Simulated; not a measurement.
# AuBr2Ca2O2, a composed functional: a self-consistent calculation at fixed positions

Program: an electronic-structure code (development build), plane waves with its own PAW datasets. The cell is a known structure type with other elements put in, then strained and with its atoms displaced. It was generated, and needn't be a real material.

## Input

Lengths are in Å, energies in eV and positions fractional. Keys for the starting density, mixing and convergence are left out.

```yaml
crystal:
  lattice:
    - [-0.033935, 3.906188, 0.015885]
    - [3.994931, -0.033935, 0.083591]
    - [1.81807, 1.905259, -7.523999]
  atoms:
    - { symbol: Au, position: [0.49162, 0.517209, 0.988263] }
    - { symbol: Br, position: [0.282792, 0.308484, 0.362227] }
    - { symbol: Br, position: [0.730947, 0.716104, 0.641533] }
    - { symbol: Ca, position: [0.133731, 0.106256, 0.789434] }
    - { symbol: Ca, position: [0.887581, 0.939406, 0.201825] }
    - { symbol: O, position: [0.502803, 0.015117, 0.01122] }
    - { symbol: O, position: [0.00077, 0.535193, 0.985505] }
kpoints:
  mp_grid: { grid: [5, 5, 3], shift: [0.0, 0.5, 0.5] }
magnetization:
  spin_polarized: false
scf:
  occupations: { method: fermi_dirac }
  lower_state_search: "off"
hamiltonian:
  pseudopotentials: { kind: paw }
  xc:
    exchange: { pbe: { weight: 1.0, kappa: 0.583, mu: 0.1379 } }
    correlation: { pbe: { weight: 1.0, beta: 0.0751 } }
basis:
  ecutwfc: 420
```

## Result

- Free energy: -23183.0681 eV per cell, -3311.8669 eV per atom (its zero depends on the PAW datasets)
- Energy extrapolated to zero smearing: -23183.0618 eV per cell
- Valence electrons: 65
- k-points at the start of the run: 38
- Spin: not polarised

Electrons near each atom are the smooth valence density's integral over a sphere (radii in Å: Au 1.40, Br 1.40, Ca 1.40, O 0.95). The spheres may overlap, only waves up to 11 Å⁻¹ are summed, and the values aren't ionic charges.

| Atom | Electrons |
|---|---|
| Au 1 | 18.66 |
| Br 2 | 6.17 |
| Br 3 | 6.21 |
| Ca 4 | 8.52 |
| Ca 5 | 8.52 |
| O 6 | 5.74 |
| O 7 | 5.78 |

Long-wave Fourier components of the smooth valence density, as its integral over the cell times exp(-iG·r), in electrons:

| h k l | d, Å | Re | Im |
|---|---|---|---|
| 0 0 1 | 7.569 | 25.9 | 1.62 |
| 0 1 0 | 3.901 | -4.60 | 0.66 |
| 0 1 1 | 3.820 | -8.91 | -0.41 |
| 1 0 0 | 3.790 | -5.62 | -1.27 |
| 0 0 2 | 3.784 | 10.8 | 1.65 |
| 1 0 1 | 3.774 | -7.50 | -1.01 |
| 0 1 -1 | 3.197 | -8.73 | 3.67 |
| 1 0 -1 | 3.102 | -12.2 | -0.09 |
| 1 0 2 | 3.076 | -8.42 | -1.20 |
| 0 1 2 | 3.068 | -11.4 | -1.49 |
| 1 -1 0 | 2.816 | 17.7 | 1.48 |
| 1 1 1 | 2.768 | 17.2 | -0.93 |
| 1 -1 1 | 2.660 | 4.78 | 1.63 |
| 1 1 0 | 2.630 | 1.10 | 0.71 |

This state isn't known to be the ground state.
